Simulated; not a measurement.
# S8Au2Ga2, PBE: a self-consistent calculation at fixed positions

Program: an electronic-structure code (development build), plane waves with its own PAW datasets. The cell is a known structure type with other elements put in, at an estimated volume. It was generated, and needn't be a real material.

## Input

Lengths are in Å, energies in eV and positions fractional. Keys for the starting density, mixing and convergence are left out.

```yaml
crystal:
  lattice:
    - [5.89936, 0.0, 0.0]
    - [1.295456, 6.849447, 0.0]
    - [0.339531, 1.619054, 7.90316]
  atoms:
    - { symbol: S, position: [0.4193, 0.2515, 0.3655] }
    - { symbol: S, position: [0.5807, 0.7485, 0.6345] }
    - { symbol: S, position: [0.0459, 0.024, 0.7058] }
    - { symbol: S, position: [0.9541, 0.976, 0.2942] }
    - { symbol: S, position: [0.1641, 0.5255, 0.668] }
    - { symbol: S, position: [0.8359, 0.4745, 0.332] }
    - { symbol: Au, position: [0.0, 0.0, 0.0] }
    - { symbol: Au, position: [0.5, 0.5, 0.5] }
    - { symbol: S, position: [0.7172, 0.2905, 0.985] }
    - { symbol: S, position: [0.2828, 0.7095, 0.015] }
    - { symbol: Ga, position: [0.7331, 0.2487, 0.2456] }
    - { symbol: Ga, position: [0.2669, 0.7513, 0.7544] }
kpoints:
  mp_grid: { grid: [3, 3, 3], shift: [0.0, 0.0, 0.5] }
magnetization:
  spin_polarized: false
scf:
  occupations: { method: fermi_dirac }
  lower_state_search: "off"
hamiltonian:
  pseudopotentials: { kind: paw }
  xc: pbe
basis:
  ecutwfc: 420
```

## Result

- Free energy: -41077.2269 eV per cell, -3423.1022 eV per atom (its zero depends on the PAW datasets)
- Energy extrapolated to zero smearing: -41077.0222 eV per cell
- Valence electrons: 112
- k-points at the start of the run: 14
- Spin: not polarised

Electrons near each atom are the smooth valence density's integral over a sphere (radii in Å: S 1.32, Au 1.40, Ga 1.40). The spheres may overlap, only waves up to 11 Å⁻¹ are summed, and the values aren't ionic charges.

| Atom | Electrons |
|---|---|
| S 1 | 5.40 |
| S 2 | 5.40 |
| S 3 | 5.39 |
| S 4 | 5.39 |
| S 5 | 5.40 |
| S 6 | 5.40 |
| Au 7 | 18.02 |
| Au 8 | 18.03 |
| S 9 | 5.40 |
| S 10 | 5.40 |
| Ga 11 | 13.48 |
| Ga 12 | 13.48 |

Long-wave Fourier components of the smooth valence density, as its integral over the cell times exp(-iG·r), in electrons:

| h k l | d, Å | Re | Im |
|---|---|---|---|
| 0 0 1 | 7.903 | -3.94 | 0.00 |
| 0 1 0 | 6.710 | -2.44 | 0.00 |
| 1 0 0 | 5.796 | 1.35 | 0.00 |
| 0 1 1 | 5.712 | 3.30 | 0.00 |
| 1 1 0 | 4.842 | 61.8 | 0.00 |
| 1 0 1 | 4.683 | 55.7 | 0.00 |
| 0 1 -1 | 4.673 | 57.4 | 0.00 |
| 1 0 -1 | 4.665 | 2.78 | 0.00 |
| 1 1 1 | 4.432 | 15.3 | 0.00 |
| 1 -1 0 | 4.039 | 7.39 | 0.00 |
| 0 0 2 | 3.952 | 3.93 | 0.00 |
| 1 1 -1 | 3.880 | 5.35 | 0.00 |
| 1 -1 -1 | 3.782 | 1.14 | 0.00 |
| 0 1 2 | 3.750 | 3.32 | 0.00 |

This state isn't known to be the ground state.
